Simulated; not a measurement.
# Tl8Sn11, a composed functional: a self-consistent calculation at fixed positions

Program: an electronic-structure code (development build), plane waves with its own PAW datasets. The system is an isolated atom, molecule or cluster in a periodic box.

## Input

Lengths are in Å, energies in eV and positions fractional. Keys for the starting density, mixing and convergence are left out.

```yaml
crystal:
  lattice:
    - [19.964142, 0.0, 0.0]
    - [0.0, 18.776553, 0.0]
    - [0.0, 0.0, 21.307026]
  atoms:
    - { symbol: Tl, position: [0.334889536, 0.476566073, 0.493026299] }
    - { symbol: Sn, position: [0.285469538, 0.64431201, 0.46346847] }
    - { symbol: Sn, position: [0.383973084, 0.59073216, 0.599597349] }
    - { symbol: Tl, position: [0.448437183, 0.67053063, 0.472175783] }
    - { symbol: Sn, position: [0.397844393, 0.548965481, 0.363060921] }
    - { symbol: Sn, position: [0.482251779, 0.542145387, 0.732522295] }
    - { symbol: Sn, position: [0.383397155, 0.303525065, 0.52551417] }
    - { symbol: Tl, position: [0.549055639, 0.337424138, 0.51829298] }
    - { symbol: Sn, position: [0.501597156, 0.502041409, 0.497327182] }
    - { symbol: Sn, position: [0.596812056, 0.453765814, 0.632331606] }
    - { symbol: Tl, position: [0.432562743, 0.428871998, 0.62931793] }
    - { symbol: Tl, position: [0.664335517, 0.532231, 0.499936997] }
    - { symbol: Sn, position: [0.612590523, 0.696474935, 0.476173466] }
    - { symbol: Tl, position: [0.545323216, 0.619770044, 0.603925182] }
    - { symbol: Sn, position: [0.515656705, 0.463401066, 0.267477705] }
    - { symbol: Sn, position: [0.614147355, 0.408831245, 0.396140285] }
    - { symbol: Tl, position: [0.449771401, 0.382788001, 0.390641745] }
    - { symbol: Tl, position: [0.558984462, 0.579236163, 0.373886562] }
    - { symbol: Sn, position: [0.714530462, 0.364344784, 0.524785457] }
kpoints:
  mp_grid: { grid: [1, 1, 1], shift: [0.0, 0.0, 0.0] }
magnetization:
  spin_polarized: false
scf:
  occupations: { method: fermi_dirac }
  lower_state_search: "off"
hamiltonian:
  pseudopotentials: { kind: paw }
  xc: { exchange: { rpw86: 0.4, rpbe: 0.6 }, correlation: pbe }
basis:
  ecutwfc: 420
```

## Result

- Free energy: -158420.2863 eV per cell, -8337.9098 eV per atom (its zero depends on the PAW datasets)
- Energy extrapolated to zero smearing: -158419.9298 eV per cell
- Valence electrons: 258
- k-points at the start of the run: 1
- Spin: not polarised

Electrons near each atom are the smooth valence density's integral over a sphere (radii in Å: Tl 1.40, Sn 1.40). The spheres may overlap, only waves up to 11 Å⁻¹ are summed, and the values aren't ionic charges.

| Atom | Electrons |
|---|---|
| Tl 1 | 11.20 |
| Sn 2 | 11.97 |
| Sn 3 | 12.05 |
| Tl 4 | 11.21 |
| Sn 5 | 12.04 |
| Sn 6 | 11.98 |
| Sn 7 | 11.97 |
| Tl 8 | 11.22 |
| Sn 9 | 12.11 |
| Sn 10 | 12.03 |
| Tl 11 | 11.21 |
| Tl 12 | 11.21 |
| Sn 13 | 12.00 |
| Tl 14 | 11.22 |
| Sn 15 | 11.98 |
| Sn 16 | 12.05 |
| Tl 17 | 11.21 |
| Tl 18 | 11.23 |
| Sn 19 | 11.97 |

Long-wave Fourier components of the smooth valence density, as its integral over the cell times exp(-iG·r), in electrons:

| h k l | d, Å | Re | Im |
|---|---|---|---|
| 0 0 1 | 21.307 | -200 | -3.13 |
| 1 0 0 | 19.964 | -196 | -2.02 |
| 0 1 0 | 18.777 | -196 | 3.06 |
| 1 0 1 | 14.568 | 145 | 2.94 |
| 1 0 -1 | 14.568 | 145 | -0.95 |
| 0 1 1 | 14.087 | 144 | -0.34 |
| 0 1 -1 | 14.087 | 146 | -4.45 |
| 1 1 0 | 13.678 | 163 | -1.42 |
| 1 -1 0 | 13.678 | 139 | 3.43 |
| 1 1 1 | 11.510 | -111 | -0.74 |
| 1 1 -1 | 11.510 | -120 | 4.18 |
| 1 -1 1 | 11.510 | -99.2 | -2.15 |
| 1 -1 -1 | 11.510 | -91.6 | -1.96 |
| 0 0 2 | 10.653 | 94.1 | 4.78 |

This state isn't known to be the ground state.
